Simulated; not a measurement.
# Cs2TiKF5P, a composed functional: a self-consistent calculation at fixed positions

Program: an electronic-structure code (development build), plane waves with its own PAW datasets. The cell is a crystal's, with a point defect. It was generated, and needn't be a real material.

## Input

Lengths are in Å, energies in eV and positions fractional. Keys for the starting density, mixing and convergence are left out.

```yaml
crystal:
  lattice:
    - [0.124547, 4.87666, 4.585702]
    - [4.479101, 0.142234, 4.568015]
    - [4.53374, 4.913613, 0.087594]
  atoms:
    - { symbol: Cs, position: [0.286184, 0.279958, 0.214097] }
    - { symbol: Cs, position: [0.764762, 0.727274, 0.773373] }
    - { symbol: Ti, position: [0.007664, 0.979886, 0.035694] }
    - { symbol: K, position: [0.552299, 0.442899, 0.502666] }
    - { symbol: F, position: [0.7496, 0.250718, 0.220341] }
    - { symbol: P, position: [0.208882, 0.743858, 0.25701] }
    - { symbol: F, position: [0.210696, 0.798678, 0.781806] }
    - { symbol: F, position: [0.747089, 0.219294, 0.774197] }
    - { symbol: F, position: [0.215236, 0.24426, 0.759109] }
    - { symbol: F, position: [0.770721, 0.783176, 0.279971] }
kpoints:
  mp_grid: { grid: [4, 4, 4], shift: [0.0, 0.5, 0.0] }
magnetization:
  spin_polarized: false
scf:
  occupations: { method: fermi_dirac }
  lower_state_search: "off"
hamiltonian:
  pseudopotentials: { kind: paw }
  xc: { exchange: { slater: 0.3, rpbe: 0.7 }, correlation: lyp }
basis:
  ecutwfc: 420
```

## Result

- Free energy: -19985.7798 eV per cell, -1998.5780 eV per atom (its zero depends on the PAW datasets)
- Energy extrapolated to zero smearing: -19985.7148 eV per cell
- Valence electrons: 79
- k-points at the start of the run: 32
- Spin: not polarised

Electrons near each atom are the smooth valence density's integral over a sphere (radii in Å: Cs 1.40, Ti 1.40, K 1.40, F 0.96, P 1.39). The spheres may overlap, only waves up to 11 Å⁻¹ are summed, and the values aren't ionic charges.

| Atom | Electrons |
|---|---|
| Cs 1 | 6.71 |
| Cs 2 | 6.70 |
| Ti 3 | 11.47 |
| K 4 | 8.07 |
| F 5 | 6.72 |
| P 6 | 4.76 |
| F 7 | 6.68 |
| F 8 | 6.68 |
| F 9 | 6.67 |
| F 10 | 6.69 |

Long-wave Fourier components of the smooth valence density, as its integral over the cell times exp(-iG·r), in electrons:

| h k l | d, Å | Re | Im |
|---|---|---|---|
| 1 1 1 | 5.437 | 11.1 | 0.46 |
| 0 0 1 | 5.301 | 7.03 | 1.03 |
| 1 0 0 | 5.244 | 6.76 | 5.24 |
| 0 1 0 | 5.224 | 5.61 | -4.53 |
| 1 0 1 | 4.820 | 19.9 | -2.92 |
| 1 1 0 | 4.532 | 15.7 | 5.22 |
| 0 1 1 | 4.441 | 14.9 | 0.76 |
| 2 1 1 | 3.339 | 13.6 | -4.84 |
| 1 1 2 | 3.331 | 11.4 | -6.15 |
| 0 1 -1 | 3.266 | 11.0 | 0.10 |
| 1 -1 0 | 3.205 | 11.3 | -6.76 |
| 1 2 1 | 3.196 | 6.54 | 7.31 |
| 1 0 -1 | 3.149 | 4.55 | -3.28 |
| 2 1 2 | 2.922 | 9.92 | -6.68 |

This state isn't known to be the ground state.
